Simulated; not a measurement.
# HI, a composed functional: a self-consistent calculation at fixed positions

Program: an electronic-structure code (development build), plane waves with its own PAW datasets. The cell is a known structure type with other elements put in, at an estimated volume. It was generated, and needn't be a real material.

## Input

Lengths are in Å, energies in eV and positions fractional. Keys for the starting density, mixing and convergence are left out.

```yaml
crystal:
  lattice:
    - [0.0, 3.158162, 3.158162]
    - [3.158162, 0.0, 3.158162]
    - [3.158162, 3.158162, 0.0]
  atoms:
    - { symbol: H, position: [0.0, 0.0, 0.0] }
    - { symbol: I, position: [0.5, 0.5, 0.5] }
kpoints:
  mp_grid: { grid: [5, 5, 5], shift: [0.0, 0.0, 0.0] }
magnetization:
  spin_polarized: false
scf:
  occupations: { method: fermi_dirac }
  lower_state_search: "off"
hamiltonian:
  pseudopotentials: { kind: paw }
  xc: { exchange: r2scan, correlation: pbe }
basis:
  ecutwfc: 500
```

## Result

- Free energy: -7540.5300 eV per cell, -3770.2650 eV per atom (its zero depends on the PAW datasets)
- Energy extrapolated to zero smearing: -7540.5066 eV per cell
- Valence electrons: 18
- k-points at the start of the run: 10
- Spin: not polarised

Electrons near each atom are the smooth valence density's integral over a sphere (radii in Å: H 0.66, I 1.40). The spheres may overlap, only waves up to 11 Å⁻¹ are summed, and the values aren't ionic charges.

| Atom | Electrons |
|---|---|
| H 1 | 0.35 |
| I 2 | 14.87 |

Long-wave Fourier components of the smooth valence density, as the integral over the cell of the density times exp(-iG·r), in electrons:

| h k l | d, Å | Re | Im |
|---|---|---|---|
| 1 1 1 | 3.647 | -11.0 | 0.00 |
| 0 0 1 | 3.647 | -11.0 | 0.00 |
| 0 1 0 | 3.647 | -11.0 | 0.00 |
| 1 0 0 | 3.647 | -11.0 | 0.00 |
| 0 1 1 | 3.158 | 11.0 | 0.00 |
| 1 0 1 | 3.158 | 11.0 | 0.00 |
| 1 1 0 | 3.158 | 11.0 | 0.00 |
| 1 1 2 | 2.233 | 7.71 | 0.00 |
| 1 -1 0 | 2.233 | 7.71 | 0.00 |
| 0 1 -1 | 2.233 | 7.71 | 0.00 |
| 1 0 -1 | 2.233 | 7.71 | 0.00 |
| 1 2 1 | 2.233 | 7.71 | 0.00 |
| 2 1 1 | 2.233 | 7.71 | 0.00 |
| 1 2 2 | 1.904 | -5.85 | 0.00 |

This state isn't known to be the ground state.
